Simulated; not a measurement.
# ZnTb, a composed functional: a self-consistent calculation at fixed positions

Program: an electronic-structure code (development build), plane waves with its own PAW datasets. The cell is strained, with displaced atoms. It was generated, and needn't be a real material.

## Input

Lengths are in Å, energies in eV and positions fractional. Keys for the starting density, mixing and convergence are left out.

```yaml
crystal:
  lattice:
    - [3.630223, 0.001878, 0.007442]
    - [0.001878, 3.634946, 0.072367]
    - [0.007442, 0.072367, 3.686848]
  atoms:
    - { symbol: Zn, position: [0.490775, 0.498334, 0.479962] }
    - { symbol: Tb, position: [0.984693, 0.978244, 0.016463] }
kpoints:
  mp_grid: { grid: [5, 5, 5], shift: [0.0, 0.0, 0.5] }
magnetization:
  spin_polarized: false
scf:
  occupations: { method: methfessel_paxton, width: 0.0178 }
hamiltonian:
  pseudopotentials: { kind: paw }
  xc: { exchange: r2scan, correlation: pbe }
basis:
  ecutwfc: 500
```

## Result

- Free energy: -13275.6821 eV per cell, -6637.8410 eV per atom (its zero depends on the PAW datasets)
- Energy extrapolated to zero smearing: -13275.6821 eV per cell
- Valence electrons: 31
- k-points at the start of the run: 63
- Spin: not polarised

Electrons near each atom are the smooth valence density's integral over a sphere (radii in Å: Zn 1.40, Tb 1.40). The spheres may overlap, only waves up to 11 Å⁻¹ are summed, and the values aren't ionic charges.

| Atom | Electrons |
|---|---|
| Zn 1 | 11.20 |
| Tb 2 | 16.75 |

Long-wave Fourier components of the smooth valence density, as its integral over the cell times exp(-iG·r), in electrons:

| h k l | d, Å | Re | Im |
|---|---|---|---|
| 0 0 1 | 3.685 | 3.85 | -2.57 |
| 0 1 0 | 3.633 | 3.65 | 1.70 |
| 1 0 0 | 3.630 | 3.73 | 0.72 |
| 0 1 1 | 2.640 | 18.1 | 1.41 |
| 1 0 1 | 2.591 | 17.8 | 1.34 |
| 1 0 -1 | 2.581 | 17.6 | 1.48 |
| 1 1 0 | 2.569 | 17.5 | 2.85 |
| 1 -1 0 | 2.567 | 17.8 | -0.04 |
| 0 1 -1 | 2.537 | 17.3 | 1.50 |
| 1 1 1 | 2.139 | 1.89 | -0.19 |
| 1 -1 -1 | 2.131 | 1.82 | 1.05 |
| 1 -1 1 | 2.082 | 1.71 | -2.31 |
| 1 1 -1 | 2.078 | 1.24 | 3.08 |
| 0 0 2 | 1.842 | 12.5 | 0.09 |

This state isn't known to be the ground state.
